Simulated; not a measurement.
# Rh2Pr6, r2SCAN: a self-consistent calculation at fixed positions

Program: an electronic-structure code (development build), plane waves with its own PAW datasets. The cell is a known structure type with other elements put in, at an estimated volume. It was generated, and needn't be a real material.

## Input

Lengths are in Å, energies in eV and positions fractional. Keys for the starting density, mixing and convergence are left out.

```yaml
crystal:
  lattice:
    - [0.0, -3.664457, 5.400427]
    - [2.969479, -2.147175, -5.400427]
    - [4.202287, 2.147175, 5.400427]
  atoms:
    - { symbol: Rh, position: [0.0, 0.0, 0.0] }
    - { symbol: Rh, position: [0.5, 0.5, 0.5] }
    - { symbol: Pr, position: [0.417, 0.917, 0.75] }
    - { symbol: Pr, position: [0.083, 0.25, 0.75] }
    - { symbol: Pr, position: [0.75, 0.583, 0.75] }
    - { symbol: Pr, position: [0.583, 0.083, 0.25] }
    - { symbol: Pr, position: [0.917, 0.75, 0.25] }
    - { symbol: Pr, position: [0.25, 0.417, 0.25] }
kpoints:
  mp_grid: { grid: [4, 4, 3], shift: [0.0, 0.0, 0.0] }
magnetization:
  spin_polarized: false
scf:
  occupations: { method: gaussian, width: 0.2714 }
  lower_state_search: standard
hamiltonian:
  pseudopotentials: { kind: paw }
  xc: r2scan
basis:
  ecutwfc: 500
```

## Result

- Free energy: -54516.7470 eV per cell, -6814.5934 eV per atom (its zero depends on the PAW datasets)
- Energy extrapolated to zero smearing: -54515.8146 eV per cell
- Valence electrons: 112
- k-points at the start of the run: 17
- Spin: not polarised

Electrons near each atom are the smooth valence density's integral over a sphere (radii in Å: Rh 1.40, Pr 1.40). The spheres may overlap, only waves up to 11 Å⁻¹ are summed, and the values aren't ionic charges.

| Atom | Electrons |
|---|---|
| Rh 1 | 16.78 |
| Rh 2 | 16.78 |
| Pr 3 | 10.56 |
| Pr 4 | 10.56 |
| Pr 5 | 10.56 |
| Pr 6 | 10.56 |
| Pr 7 | 10.56 |
| Pr 8 | 10.56 |

Long-wave Fourier components of the smooth valence density, as its integral over the cell times exp(-iG·r), in electrons:

| h k l | d, Å | Re | Im |
|---|---|---|---|
| 0 1 -1 | 4.809 | 28.2 | 0.00 |
| 1 0 1 | 4.809 | 28.2 | 0.00 |
| 1 -1 0 | 4.809 | 28.2 | 0.00 |
| 0 1 1 | 3.557 | 24.4 | 0.00 |
| 1 0 -1 | 3.557 | 24.4 | 0.00 |
| 1 -1 2 | 3.557 | 24.4 | 0.00 |
| 1 1 0 | 3.263 | 4.49 | 0.00 |
| 1 -2 1 | 3.263 | 4.49 | 0.00 |
| 2 -1 1 | 3.263 | 4.49 | 0.00 |
| 0 0 2 | 3.051 | -12.2 | 0.00 |
| 1 1 1 | 2.878 | 27.2 | 0.00 |
| 1 1 -1 | 2.878 | -27.2 | 0.00 |
| 1 -2 0 | 2.878 | -27.2 | 0.00 |
| 1 -2 2 | 2.878 | 27.2 | 0.00 |

This state isn't known to be the ground state.
